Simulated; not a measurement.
# Ge4Pt4Se4, r2SCAN: a self-consistent calculation at fixed positions

Program: an electronic-structure code (development build), plane waves with its own PAW datasets. The cell is a slab in vacuum. It was generated, and needn't be a real material.

## Input

Lengths are in Å, energies in eV and positions fractional. Keys for the starting density, mixing and convergence are left out.

```yaml
crystal:
  lattice:
    - [6.150026, 0.0, 0.0]
    - [0.207577, 5.806607, 0.0]
    - [0.0, 0.0, 13.793222]
  atoms:
    - { symbol: Ge, position: [0.614708, 0.39307, 0.058753] }
    - { symbol: Ge, position: [0.13738, 0.61383, 0.365887] }
    - { symbol: Ge, position: [0.132242, 0.122807, 0.058813] }
    - { symbol: Ge, position: [0.616995, 0.878115, 0.370282] }
    - { symbol: Pt, position: [0.999177, 0.997265, 0.316015] }
    - { symbol: Pt, position: [0.518551, 0.995096, 0.112935] }
    - { symbol: Pt, position: [0.485161, 0.485875, 0.324719] }
    - { symbol: Pt, position: [0.994427, 0.503164, 0.112411] }
    - { symbol: Se, position: [0.392926, 0.618799, 0.170795] }
    - { symbol: Se, position: [0.884105, 0.37533, 0.276527] }
    - { symbol: Se, position: [0.908107, 0.8555, 0.156774] }
    - { symbol: Se, position: [0.370788, 0.136369, 0.279152] }
kpoints:
  mp_grid: { grid: [3, 3, 1], shift: [0.0, 0.0, 0.0] }
magnetization:
  spin_polarized: false
scf:
  occupations: { method: fermi_dirac, width: 0.0145 }
  lower_state_search: "off"
hamiltonian:
  pseudopotentials: { kind: paw }
  xc: r2scan
basis:
  ecutwfc: 500
```

## Result

- Free energy: -89269.1607 eV per cell, -7439.0967 eV per atom (its zero depends on the PAW datasets)
- Energy extrapolated to zero smearing: -89269.1593 eV per cell
- Valence electrons: 192
- k-points at the start of the run: 5
- Spin: not polarised

Electrons near each atom are the smooth valence density's integral over a sphere (radii in Å: Ge 1.40, Pt 1.40, Se 1.40). The spheres may overlap, only waves up to 11 Å⁻¹ are summed, and the values aren't ionic charges.

| Atom | Electrons |
|---|---|
| Ge 1 | 12.85 |
| Ge 2 | 13.10 |
| Ge 3 | 12.84 |
| Ge 4 | 12.83 |
| Pt 5 | 17.28 |
| Pt 6 | 17.09 |
| Pt 7 | 17.44 |
| Pt 8 | 17.34 |
| Se 9 | 15.39 |
| Se 10 | 15.35 |
| Se 11 | 15.56 |
| Se 12 | 15.44 |

Long-wave Fourier components of the smooth valence density, as its integral over the cell times exp(-iG·r), in electrons:

| h k l | d, Å | Re | Im |
|---|---|---|---|
| 0 0 1 | 13.793 | 29.3 | -142 |
| 0 0 2 | 6.897 | -40.0 | -14.5 |
| 1 0 0 | 6.146 | -0.35 | -3.04 |
| 0 1 0 | 5.807 | -3.58 | 0.14 |
| 1 0 1 | 5.614 | -1.00 | 2.01 |
| 1 0 -1 | 5.614 | 5.24 | 2.86 |
| 0 1 1 | 5.352 | 3.10 | -7.92 |
| 0 1 -1 | 5.352 | -3.37 | -13.7 |
| 0 0 3 | 4.598 | 28.5 | -30.9 |
| 1 0 2 | 4.588 | 2.13 | 0.27 |
| 1 0 -2 | 4.588 | -5.53 | 6.35 |
| 0 1 2 | 4.442 | 0.86 | -2.85 |
| 0 1 -2 | 4.442 | 2.09 | -2.60 |
| 1 1 0 | 4.298 | -0.18 | 2.53 |

This state isn't known to be the ground state.
